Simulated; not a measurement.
# Cu2Yb2As4Au, PBE: a self-consistent calculation at fixed positions

Program: an electronic-structure code (development build), plane waves with its own PAW datasets. The cell is a crystal's, with a point defect. It was generated, and needn't be a real material.

## Input

Lengths are in Å, energies in eV and positions fractional. Keys for the starting density, mixing and convergence are left out.

```yaml
crystal:
  lattice:
    - [3.884589, -0.000236, -0.030583]
    - [-0.000236, 4.012296, -0.012612]
    - [-0.077555, -0.031984, 10.277942]
  atoms:
    - { symbol: Cu, position: [0.729356, 0.243252, 0.503343] }
    - { symbol: Cu, position: [0.257517, 0.764725, 0.500633] }
    - { symbol: Yb, position: [0.25541, 0.261985, 0.233823] }
    - { symbol: Yb, position: [0.746462, 0.738474, 0.765174] }
    - { symbol: As, position: [0.751193, 0.258371, 0.001975] }
    - { symbol: As, position: [0.236747, 0.748983, 0.994871] }
    - { symbol: As, position: [0.73852, 0.762063, 0.329073] }
    - { symbol: As, position: [0.248773, 0.235139, 0.664543] }
    - { symbol: Au, position: [0.232586, 0.292794, 0.885493] }
kpoints:
  mp_grid: { grid: [5, 5, 2], shift: [0.5, 0.5, 0.5] }
magnetization:
  spin_polarized: false
scf:
  occupations: { method: fermi_dirac }
  lower_state_search: "off"
hamiltonian:
  pseudopotentials: { kind: paw }
  xc: pbe
basis:
  ecutwfc: 420
```

## Result

- Free energy: -73414.6987 eV per cell, -8157.1887 eV per atom (its zero depends on the PAW datasets)
- Energy extrapolated to zero smearing: -73414.5813 eV per cell
- Valence electrons: 165
- k-points at the start of the run: 25
- Spin: not polarised

Electrons near each atom are the smooth valence density's integral over a sphere (radii in Å: Cu 1.40, Yb 1.40, As 1.40, Au 1.40). The spheres may overlap, only waves up to 11 Å⁻¹ are summed, and the values aren't ionic charges.

| Atom | Electrons |
|---|---|
| Cu 1 | 18.46 |
| Cu 2 | 18.46 |
| Yb 3 | 22.02 |
| Yb 4 | 22.18 |
| As 5 | 14.64 |
| As 6 | 14.72 |
| As 7 | 14.17 |
| As 8 | 14.53 |
| Au 9 | 18.93 |

Long-wave Fourier components of the smooth valence density, as its integral over the cell times exp(-iG·r), in electrons:

| h k l | d, Å | Re | Im |
|---|---|---|---|
| 0 0 1 | 10.277 | -4.35 | 12.4 |
| 0 0 2 | 5.138 | 8.46 | 14.6 |
| 0 1 0 | 4.012 | -3.10 | -13.6 |
| 1 0 0 | 3.884 | -2.07 | -13.8 |
| 0 1 -1 | 3.745 | 1.46 | -7.34 |
| 0 1 1 | 3.730 | -15.0 | -11.7 |
| 1 0 -1 | 3.652 | 12.7 | -11.5 |
| 1 0 1 | 3.615 | -2.35 | -7.54 |
| 0 0 3 | 3.426 | -4.70 | 13.8 |
| 0 1 -2 | 3.172 | 16.8 | 1.08 |
| 0 1 2 | 3.153 | -11.6 | -5.75 |
| 1 0 -2 | 3.122 | 10.8 | -3.17 |
| 1 0 2 | 3.076 | -11.1 | -1.56 |
| 1 -1 0 | 2.791 | 13.2 | 1.46 |

This state isn't known to be the ground state.
